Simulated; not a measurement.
# Mn2W2O8, PBE +U: a self-consistent calculation at fixed positions

Program: an electronic-structure code (development build), plane waves with its own PAW datasets. The cell is strained, with displaced atoms. It was generated, and needn't be a real material.

## Input

Lengths are in Å, energies in eV and positions fractional. Keys for the starting density, mixing and convergence are left out.

```yaml
crystal:
  lattice:
    - [4.673569, -0.008376, -0.020958]
    - [-0.00999, 5.603066, 0.005181]
    - [-0.117807, 0.004663, 4.90426]
  atoms:
    - { symbol: Mn, position: [0.503038, 0.68278, 0.248437], spin: 4.5 }
    - { symbol: Mn, position: [0.510492, 0.317871, 0.758545], spin: -4.5 }
    - { symbol: W, position: [0.982511, 0.178622, 0.245389], spin: 1.0 }
    - { symbol: W, position: [0.994158, 0.820818, 0.73673], spin: -1.0 }
    - { symbol: O, position: [0.191984, 0.108898, 0.94691] }
    - { symbol: O, position: [0.799933, 0.101644, 0.551567] }
    - { symbol: O, position: [0.781884, 0.884657, 0.06293] }
    - { symbol: O, position: [0.2123, 0.890596, 0.444616] }
    - { symbol: O, position: [0.243588, 0.378723, 0.393945] }
    - { symbol: O, position: [0.738875, 0.374791, 0.103663] }
    - { symbol: O, position: [0.74442, 0.625386, 0.593126] }
    - { symbol: O, position: [0.253905, 0.624199, 0.899089] }
kpoints:
  mp_grid: { grid: [4, 3, 4], shift: [0.5, 0.5, 0.0] }
magnetization:
  spin_polarized: true
scf:
  occupations: { method: fermi_dirac, width: 0.0868 }
hamiltonian:
  pseudopotentials: { kind: paw }
  xc: pbe
  hubbard:
    projectors: all-electron-ortho-atomic
    sites: [{ species: Mn, l: d, u_eff: 3.99 }]
basis:
  ecutwfc: 420
```

## Result

- Free energy: -33107.5898 eV per cell, -2758.9658 eV per atom (its zero depends on the PAW datasets)
- Energy extrapolated to zero smearing: -33107.5898 eV per cell
- Valence electrons: 106
- k-points at the start of the run: 24
- Spin: collinear
- Total spin moment of the cell: about 0.0 μB

Electrons near each atom are the smooth valence density's integral over a sphere (radii in Å: Mn 1.40, W 1.40, O 0.95). The spheres may overlap, only waves up to 11 Å⁻¹ are summed, and the values aren't ionic charges. The spin moments are the program's own, from other spheres that don't overlap.

| Atom | Electrons | Spin moment, μB |
|---|---|---|
| Mn 1 | 14.53 | 3.95 |
| Mn 2 | 14.27 | -4.03 |
| W 3 | 14.33 | -0.01 |
| W 4 | 14.04 | 0.03 |
| O 5 | 5.88 | -0.01 |
| O 6 | 5.94 | 0.00 |
| O 7 | 5.85 | 0.01 |
| O 8 | 5.88 | 0.01 |
| O 9 | 5.81 | 0.00 |
| O 10 | 5.93 | 0.00 |
| O 11 | 5.90 | 0.00 |
| O 12 | 5.81 | 0.00 |

Long-wave Fourier components of the smooth valence density, as its integral over the cell times exp(-iG·r), in electrons:

| h k l | d, Å | Re | Im |
|---|---|---|---|
| 0 1 0 | 5.603 | 0.20 | 0.53 |
| 0 0 1 | 4.904 | 0.06 | -0.96 |
| 1 0 0 | 4.672 | 0.78 | 2.58 |
| 0 1 1 | 3.693 | 0.54 | -1.59 |
| 0 1 -1 | 3.687 | -1.93 | -1.65 |
| 1 -1 0 | 3.594 | 20.2 | 1.14 |
| 1 1 0 | 3.582 | 21.8 | -0.35 |
| 1 0 -1 | 3.432 | -1.95 | -0.33 |
| 1 0 1 | 3.335 | -1.01 | 0.19 |
| 1 -1 -1 | 2.931 | -29.9 | 0.10 |
| 1 1 -1 | 2.921 | 29.5 | -0.63 |
| 1 -1 1 | 2.868 | 30.0 | 0.42 |
| 1 1 1 | 2.864 | -28.4 | 0.16 |
| 0 2 0 | 2.801 | -17.8 | 0.18 |

This state isn't known to be the ground state.
